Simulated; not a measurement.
# SbAsI6, r2SCAN: a self-consistent calculation at fixed positions

Program: an electronic-structure code (development build), plane waves with its own PAW datasets. The cell is a crystal's, with a point defect. It was generated, and needn't be a real material.

## Input

Lengths are in Å, energies in eV and positions fractional. Keys for the starting density, mixing and convergence are left out.

```yaml
crystal:
  lattice:
    - [3.653831, 6.308369, -0.008967]
    - [-3.659933, 6.311892, -0.005492]
    - [-0.001411, -4.215029, 7.271531]
  atoms:
    - { symbol: Sb, position: [0.20013, 0.202955, 0.59065] }
    - { symbol: As, position: [0.80203, 0.80369, 0.404295] }
    - { symbol: I, position: [0.433931, 0.069169, 0.247287] }
    - { symbol: I, position: [0.749869, 0.431529, 0.243971] }
    - { symbol: I, position: [0.074172, 0.737128, 0.235822] }
    - { symbol: I, position: [0.572007, 0.930921, 0.759457] }
    - { symbol: I, position: [0.25697, 0.568045, 0.756534] }
    - { symbol: I, position: [0.932032, 0.240154, 0.74747] }
kpoints:
  mp_grid: { grid: [3, 3, 3], shift: [0.5, 0.0, 0.0] }
magnetization:
  spin_polarized: false
scf:
  occupations: { method: fermi_dirac }
  lower_state_search: "off"
hamiltonian:
  pseudopotentials: { kind: paw }
  xc: r2scan
basis:
  ecutwfc: 500
```

## Result

- Free energy: -56533.6155 eV per cell, -7066.7019 eV per atom (its zero depends on the PAW datasets)
- Energy extrapolated to zero smearing: -56533.6154 eV per cell
- Valence electrons: 132
- k-points at the start of the run: 14
- Spin: not polarised

Electrons near each atom are the smooth valence density's integral over a sphere (radii in Å: Sb 1.40, As 1.40, I 1.40). The spheres may overlap, only waves up to 11 Å⁻¹ are summed, and the values aren't ionic charges.

| Atom | Electrons |
|---|---|
| Sb 1 | 13.11 |
| As 2 | 13.78 |
| I 3 | 15.07 |
| I 4 | 15.07 |
| I 5 | 15.05 |
| I 6 | 15.12 |
| I 7 | 15.15 |
| I 8 | 15.12 |

Long-wave Fourier components of the smooth valence density, as its integral over the cell times exp(-iG·r), in electrons:

| h k l | d, Å | Re | Im |
|---|---|---|---|
| 0 0 1 | 7.267 | -19.0 | -0.51 |
| 0 1 0 | 6.079 | 7.71 | 0.26 |
| 1 0 0 | 6.072 | 7.32 | 0.43 |
| 1 1 -1 | 6.065 | 8.39 | -1.32 |
| 1 0 -1 | 5.476 | -24.0 | -0.23 |
| 0 1 -1 | 5.475 | -24.4 | 0.11 |
| 1 1 0 | 5.456 | -24.1 | 1.79 |
| 0 1 1 | 4.130 | 9.86 | 2.50 |
| 1 1 -2 | 4.129 | 8.97 | 1.88 |
| 1 0 1 | 4.125 | 9.54 | -1.19 |
| 1 -1 0 | 3.657 | -13.5 | 1.73 |
| 1 2 -1 | 3.648 | -15.6 | -1.77 |
| 2 1 -1 | 3.645 | -11.8 | -0.26 |
| 0 0 2 | 3.633 | -61.3 | -0.20 |

This state isn't known to be the ground state.
